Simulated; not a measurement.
# Ga3Mn9N3, r2SCAN: a self-consistent calculation at fixed positions

Program: an electronic-structure code (development build), plane waves with its own PAW datasets. The cell is a slab in vacuum. It was generated, and needn't be a real material.

## Input

Lengths are in Å, energies in eV and positions fractional. Keys for the starting density, mixing and convergence are left out.

```yaml
crystal:
  lattice:
    - [5.538632, 0.0, 0.0]
    - [0.02946, -3.947493, 0.0]
    - [0.0, 0.0, 23.9025678]
  atoms:
    - { symbol: Ga, position: [0.38555, 0.986997, 0.4174473] }
    - { symbol: Ga, position: [0.890955, 0.994856, 0.5317729] }
    - { symbol: Ga, position: [0.416659, 0.975034, 0.64438967] }
    - { symbol: Mn, position: [0.894482, 0.028024, 0.42012248] }
    - { symbol: Mn, position: [0.392788, 0.968217, 0.53119454] }
    - { symbol: Mn, position: [0.921002, 0.949964, 0.64014418] }
    - { symbol: Mn, position: [0.149311, 0.509963, 0.35561033] }
    - { symbol: Mn, position: [0.637284, 0.52451, 0.4785372] }
    - { symbol: Mn, position: [0.135299, 0.463002, 0.58905781] }
    - { symbol: Mn, position: [0.61796, 0.503987, 0.35750035] }
    - { symbol: Mn, position: [0.130484, 0.497536, 0.47206819] }
    - { symbol: Mn, position: [0.63054, 0.485619, 0.59026509] }
    - { symbol: "N", position: [0.874205, 0.508929, 0.4124869] }
    - { symbol: "N", position: [0.380237, 0.490598, 0.5308315] }
    - { symbol: "N", position: [0.907978, 0.505265, 0.63853514] }
kpoints:
  mp_grid: { grid: [3, 5, 1], shift: [0.5, 0.5, 0.0] }
magnetization:
  spin_polarized: false
scf:
  occupations: { method: fermi_dirac }
  lower_state_search: "off"
hamiltonian:
  pseudopotentials: { kind: paw }
  xc: r2scan
efield:
  axis: 3
  dipole_correction: true
basis:
  ecutwfc: 500
```

## Result

- Free energy: -47650.0092 eV per cell, -3176.6673 eV per atom (its zero depends on the PAW datasets)
- Energy extrapolated to zero smearing: -47649.5404 eV per cell
- Valence electrons: 189
- k-points at the start of the run: 8
- Spin: not polarised

Electrons near each atom are the smooth valence density's integral over a sphere (radii in Å: Ga 1.40, Mn 1.40, N 1.02). The spheres may overlap, only waves up to 11 Å⁻¹ are summed, and the values aren't ionic charges.

| Atom | Electrons |
|---|---|
| Ga 1 | 12.06 |
| Ga 2 | 12.16 |
| Ga 3 | 11.91 |
| Mn 4 | 14.81 |
| Mn 5 | 14.97 |
| Mn 6 | 14.94 |
| Mn 7 | 14.22 |
| Mn 8 | 14.93 |
| Mn 9 | 15.35 |
| Mn 10 | 14.35 |
| Mn 11 | 14.85 |
| Mn 12 | 14.94 |
| N 13 | 5.06 |
| N 14 | 5.18 |
| N 15 | 5.14 |

Long-wave Fourier components of the smooth valence density, as the integral over the cell of the density times exp(-iG·r), in electrons:

| h k l | d, Å | Re | Im |
|---|---|---|---|
| 0 0 1 | 23.903 | -154 | 3.66 |
| 0 0 2 | 11.951 | 73.1 | -5.23 |
| 0 0 3 | 7.968 | 4.81 | 3.81 |
| 0 0 4 | 5.976 | -39.5 | -0.28 |
| 1 0 0 | 5.538 | 3.85 | 1.09 |
| 1 0 1 | 5.396 | -3.55 | 1.05 |
| 1 0 -1 | 5.396 | -0.93 | -2.12 |
| 1 0 2 | 5.025 | -1.22 | -1.41 |
| 1 0 -2 | 5.025 | -2.21 | -0.58 |
| 0 0 5 | 4.780 | 27.0 | -3.19 |
| 1 0 3 | 4.548 | 8.61 | -1.04 |
| 1 0 -3 | 4.548 | 3.25 | 7.04 |
| 1 0 4 | 4.062 | -14.6 | 4.97 |
| 1 0 -4 | 4.062 | -2.04 | -14.1 |

This state isn't known to be the ground state. Spin polarisation was switched off, and a magnetic state may lie much lower.
